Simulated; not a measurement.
# Sb2NdNi2, PBE: a self-consistent calculation at fixed positions

Program: an electronic-structure code (development build), plane waves with its own PAW datasets. The cell matches entry 1538980 of the Crystallography Open Database, at 1.003 times its volume per atom.

## Input

Lengths are in Å, energies in eV and positions fractional. Keys for the starting density, mixing and convergence are left out.

```yaml
crystal:
  lattice:
    - [-2.14945786, 2.14945786, 4.95701517]
    - [2.14945786, -2.14945786, 4.95701517]
    - [2.14945786, 2.14945786, -4.95701517]
  atoms:
    - { symbol: Sb, position: [0.375, 0.375, 0.0] }
    - { symbol: Sb, position: [0.625, 0.625, 0.0] }
    - { symbol: Nd, position: [0.0, 0.0, 0.0], spin: 3.0 }
    - { symbol: Ni, position: [0.75, 0.25, 0.5], spin: 2.0 }
    - { symbol: Ni, position: [0.25, 0.75, 0.5], spin: 2.0 }
kpoints:
  mp_grid: { grid: [5, 5, 6], shift: [0.0, 0.0, 0.0] }
magnetization:
  spin_polarized: true
scf:
  occupations: { method: fermi_dirac }
hamiltonian:
  pseudopotentials: { kind: paw }
  xc: pbe
basis:
  ecutwfc: 420
```

## Result

- Free energy: -31981.4316 eV per cell, -6396.2863 eV per atom (its zero depends on the PAW datasets)
- Energy extrapolated to zero smearing: -31981.3540 eV per cell
- Valence electrons: 80
- k-points at the start of the run: 48
- Spin: collinear
- Total spin moment of the cell: about 3.3 μB

Electrons near each atom are the smooth valence density's integral over a sphere (radii in Å: Sb 1.40, Nd 1.40, Ni 1.38). The spheres may overlap, only waves up to 11 Å⁻¹ are summed, and the values aren't ionic charges. The spin moments are the program's own, from other spheres that don't overlap.

| Atom | Electrons | Spin moment, μB |
|---|---|---|
| Sb 1 | 13.61 | -0.01 |
| Sb 2 | 13.61 | -0.01 |
| Nd 3 | 11.63 | 3.27 |
| Ni 4 | 17.89 | -0.02 |
| Ni 5 | 17.89 | -0.02 |

Long-wave Fourier components of the smooth valence density, as its integral over the cell times exp(-iG·r), in electrons:

| h k l | d, Å | Re | Im |
|---|---|---|---|
| 1 1 -1 | 4.957 | -22.0 | 0.00 |
| 0 1 0 | 3.944 | -6.48 | 0.00 |
| 0 1 -1 | 3.944 | -6.48 | 0.00 |
| 1 0 0 | 3.944 | -6.48 | 0.00 |
| 1 0 -1 | 3.944 | -6.48 | 0.00 |
| 0 0 1 | 3.040 | -2.92 | 0.00 |
| 1 -1 0 | 3.040 | -2.93 | 0.00 |
| 1 2 -2 | 2.620 | 16.5 | 0.00 |
| 1 2 -1 | 2.620 | 16.5 | 0.00 |
| 2 1 -2 | 2.620 | 16.5 | 0.00 |
| 2 1 -1 | 2.620 | 16.5 | 0.00 |
| 0 2 -1 | 2.591 | 30.6 | 0.00 |
| 1 1 0 | 2.591 | 30.6 | 0.00 |
| 1 1 -2 | 2.591 | 30.6 | 0.00 |

This state isn't known to be the ground state. An open f shell has many self-consistent states, and a run often ends in a higher one.
